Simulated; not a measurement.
# Au2Sn2Sr2, PBE: a self-consistent calculation at fixed positions

Program: an electronic-structure code (development build), plane waves with its own PAW datasets. The cell is a known structure type with other elements put in, then strained and with its atoms displaced. It was generated, and needn't be a real material.

## Input

Lengths are in Å, energies in eV and positions fractional. Keys for the starting density, mixing and convergence are left out.

```yaml
crystal:
  lattice:
    - [-2.28536, 3.933508, 4.210596]
    - [4.53217, -0.050817, 0.024074]
    - [2.205244, 3.605078, -3.957107]
  atoms:
    - { symbol: Au, position: [0.930787, 0.704044, 0.578841] }
    - { symbol: Au, position: [0.412003, 0.673898, 0.079688] }
    - { symbol: Sn, position: [0.319419, 0.031054, 0.282526] }
    - { symbol: Sn, position: [0.647235, 0.005592, 0.674505] }
    - { symbol: Sr, position: [0.3044, 0.268158, 0.691037] }
    - { symbol: Sr, position: [0.857789, 0.411644, 0.103899] }
kpoints:
  mp_grid: { grid: [3, 5, 4], shift: [0.5, 0.5, 0.0] }
magnetization:
  spin_polarized: false
scf:
  occupations: { method: gaussian, width: 0.0404 }
  lower_state_search: "off"
hamiltonian:
  pseudopotentials: { kind: paw }
  xc: pbe
basis:
  ecutwfc: 420
```

## Result

- Free energy: -45437.9117 eV per cell, -7572.9853 eV per atom (its zero depends on the PAW datasets)
- Energy extrapolated to zero smearing: -45437.9109 eV per cell
- Valence electrons: 86
- k-points at the start of the run: 31
- Spin: not polarised

Electrons near each atom are the smooth valence density's integral over a sphere (radii in Å: Au 1.40, Sn 1.40, Sr 1.40). The spheres may overlap, only waves up to 11 Å⁻¹ are summed, and the values aren't ionic charges.

| Atom | Electrons |
|---|---|
| Au 1 | 17.92 |
| Au 2 | 18.08 |
| Sn 3 | 12.61 |
| Sn 4 | 12.52 |
| Sr 5 | 8.28 |
| Sr 6 | 8.12 |

Long-wave Fourier components of the smooth valence density, as its integral over the cell times exp(-iG·r), in electrons:

| h k l | d, Å | Re | Im |
|---|---|---|---|
| 1 0 0 | 5.734 | -8.96 | -4.30 |
| 0 0 1 | 5.359 | -4.50 | 1.42 |
| 1 0 -1 | 4.089 | -0.53 | -14.5 |
| 0 1 0 | 3.983 | 3.29 | 14.8 |
| 1 -1 -1 | 3.944 | -3.36 | 14.9 |
| 1 -1 0 | 3.921 | -7.46 | -5.24 |
| 0 1 1 | 3.844 | -10.8 | 2.23 |
| 1 0 1 | 3.762 | -28.2 | -1.26 |
| 2 0 0 | 2.867 | 0.70 | 24.1 |
| 2 -1 -1 | 2.866 | -10.4 | -1.96 |
| 1 1 0 | 2.865 | -11.4 | 0.33 |
| 2 -1 0 | 2.796 | 0.90 | -28.1 |
| 0 1 -1 | 2.795 | -10.4 | -2.65 |
| 1 1 1 | 2.753 | -4.00 | -28.0 |

This state isn't known to be the ground state.
